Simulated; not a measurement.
# Zn4Ru6Er2, PBE: a self-consistent calculation at fixed positions

Program: an electronic-structure code (development build), plane waves with its own PAW datasets. The cell is a known structure type with other elements put in, at an estimated volume. It was generated, and needn't be a real material.

## Input

Lengths are in Å, energies in eV and positions fractional. Keys for the starting density, mixing and convergence are left out.

```yaml
crystal:
  lattice:
    - [2.91038809, 5.04093957, 3.21223417]
    - [-2.91038809, 5.04093957, 0.0]
    - [2.91038809, 5.04093957, -3.21223417]
  atoms:
    - { symbol: Zn, position: [0.16665, 0.3334, 0.16665] }
    - { symbol: Zn, position: [0.66665, 0.3334, 0.66665] }
    - { symbol: Zn, position: [0.3333, 0.6667, 0.3333] }
    - { symbol: Zn, position: [0.8333, 0.6667, 0.8333] }
    - { symbol: Ru, position: [0.0, 0.5, 0.5] }
    - { symbol: Ru, position: [0.5, 0.5, 0.0] }
    - { symbol: Ru, position: [0.0, 0.0, 0.5] }
    - { symbol: Ru, position: [0.5, 0.0, 0.0] }
    - { symbol: Ru, position: [0.25, 0.5, 0.75] }
    - { symbol: Ru, position: [0.75, 0.5, 0.25] }
    - { symbol: Er, position: [0.0, 0.0, 0.0] }
    - { symbol: Er, position: [0.5, 0.0, 0.5] }
kpoints:
  mp_grid: { grid: [4, 4, 4], shift: [0.5, 0.0, 0.5] }
magnetization:
  spin_polarized: true
scf:
  occupations: { method: fermi_dirac }
hamiltonian:
  pseudopotentials: { kind: paw }
  xc: pbe
basis:
  ecutwfc: 420
```

## Result

- Free energy: -72716.2590 eV per cell, -6059.6883 eV per atom (its zero depends on the PAW datasets)
- Energy extrapolated to zero smearing: -72715.9415 eV per cell
- Valence electrons: 188
- k-points at the start of the run: 32 (the crystal's symmetry wasn't imposed)
- Spin: collinear
- Total spin moment of the cell: about 5.4 μB

Electrons near each atom are the smooth valence density's integral over a sphere (radii in Å: Zn 1.40, Ru 1.40, Er 1.40). The spheres may overlap, only waves up to 11 Å⁻¹ are summed, and the values aren't ionic charges. The spin moments are the program's own, from other spheres that don't overlap.

| Atom | Electrons | Spin moment, μB |
|---|---|---|
| Zn 1 | 12.55 | 0.00 |
| Zn 2 | 12.55 | 0.00 |
| Zn 3 | 12.55 | 0.00 |
| Zn 4 | 12.55 | 0.00 |
| Ru 5 | 15.36 | 0.01 |
| Ru 6 | 15.36 | 0.01 |
| Ru 7 | 15.36 | 0.01 |
| Ru 8 | 15.36 | 0.01 |
| Ru 9 | 15.36 | 0.02 |
| Ru 10 | 15.36 | 0.02 |
| Er 11 | 19.80 | 2.63 |
| Er 12 | 19.80 | 2.63 |

Long-wave Fourier components of the smooth valence density, as its integral over the cell times exp(-iG·r), in electrons:

| h k l | d, Å | Re | Im |
|---|---|---|---|
| 0 1 0 | 5.041 | -10.4 | 0.01 |
| 1 0 1 | 5.041 | -10.4 | -0.01 |
| 1 1 1 | 5.041 | -10.4 | 0.00 |
| 1 0 -1 | 3.212 | 3.62 | 0.00 |
| 1 -1 1 | 2.910 | 42.5 | 0.02 |
| 1 2 1 | 2.910 | 42.5 | -0.01 |
| 2 1 2 | 2.910 | 42.5 | 0.01 |
| 0 0 2 | 2.709 | 28.5 | 0.00 |
| 1 1 -1 | 2.709 | 28.5 | 0.00 |
| 1 -1 -1 | 2.709 | 28.5 | 0.00 |
| 2 0 0 | 2.709 | 28.5 | 0.00 |
| 0 1 2 | 2.709 | 28.5 | 0.00 |
| 2 1 0 | 2.709 | 28.5 | 0.00 |
| 0 2 0 | 2.521 | 58.4 | 0.01 |

This state isn't known to be the ground state. An open f shell has many self-consistent states, and a run often ends in a higher one.
